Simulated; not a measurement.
# CrF6Mg, r2SCAN: a self-consistent calculation at fixed positions

Program: an electronic-structure code (development build), plane waves with its own PAW datasets. The cell matches entry 1525281 of the Crystallography Open Database, at 1.020 times its volume per atom.

## Input

Lengths are in Å, energies in eV and positions fractional. Keys for the starting density, mixing and convergence are left out.

```yaml
crystal:
  lattice:
    - [2.56223544, 1.47931224, 4.40980297]
    - [-2.56223544, 1.47931224, 4.40980297]
    - [0.0, -2.95861442, 4.40980297]
  atoms:
    - { symbol: Cr, position: [0.0, 0.0, 0.0] }
    - { symbol: F, position: [0.245, 0.655, 0.86] }
    - { symbol: F, position: [0.86, 0.245, 0.655] }
    - { symbol: F, position: [0.655, 0.86, 0.245] }
    - { symbol: F, position: [0.755, 0.345, 0.14] }
    - { symbol: F, position: [0.14, 0.755, 0.345] }
    - { symbol: F, position: [0.345, 0.14, 0.755] }
    - { symbol: Mg, position: [0.5, 0.5, 0.5] }
kpoints:
  mp_grid: { grid: [4, 4, 4], shift: [0.5, 0.5, 0.5] }
magnetization:
  spin_polarized: true
scf:
  occupations: { method: fermi_dirac }
hamiltonian:
  pseudopotentials: { kind: paw }
  xc: r2scan
basis:
  ecutwfc: 500
```

## Result

- Free energy: -10175.4791 eV per cell, -1271.9349 eV per atom (its zero depends on the PAW datasets)
- Energy extrapolated to zero smearing: -10175.4687 eV per cell
- Valence electrons: 66
- k-points at the start of the run: 12
- Spin: collinear
- Total spin moment of the cell: about 2.0 μB

Electrons near each atom are the smooth valence density's integral over a sphere (radii in Å: Cr 1.40, F 0.96, Mg 1.40). The spheres may overlap, only waves up to 11 Å⁻¹ are summed, and the values aren't ionic charges. The spin moments are the program's own, from other spheres that don't overlap.

| Atom | Electrons | Spin moment, μB |
|---|---|---|
| Cr 1 | 14.59 | 1.68 |
| F 2 | 6.75 | 0.00 |
| F 3 | 6.75 | 0.00 |
| F 4 | 6.75 | 0.00 |
| F 5 | 6.75 | 0.00 |
| F 6 | 6.75 | 0.00 |
| F 7 | 6.75 | 0.00 |
| Mg 8 | 9.89 | 0.00 |

Long-wave Fourier components of the smooth valence density, as its integral over the cell times exp(-iG·r), in electrons:

| h k l | d, Å | Re | Im |
|---|---|---|---|
| 1 1 1 | 4.410 | 5.27 | 0.00 |
| 0 0 1 | 4.207 | 4.10 | 0.00 |
| 0 1 0 | 4.207 | 4.10 | 0.00 |
| 1 0 0 | 4.207 | 4.10 | 0.00 |
| 1 1 0 | 3.685 | 24.9 | 0.00 |
| 0 1 1 | 3.685 | 24.9 | 0.00 |
| 1 0 1 | 3.685 | 24.9 | 0.00 |
| 1 1 2 | 2.652 | 9.02 | 0.00 |
| 1 2 1 | 2.652 | 9.02 | 0.00 |
| 2 1 1 | 2.652 | 9.02 | 0.00 |
| 0 1 -1 | 2.562 | 1.61 | 0.00 |
| 1 0 -1 | 2.562 | 1.61 | 0.00 |
| 1 -1 0 | 2.562 | 1.61 | 0.00 |
| 1 2 2 | 2.273 | 0.91 | 0.00 |

This state isn't known to be the ground state.
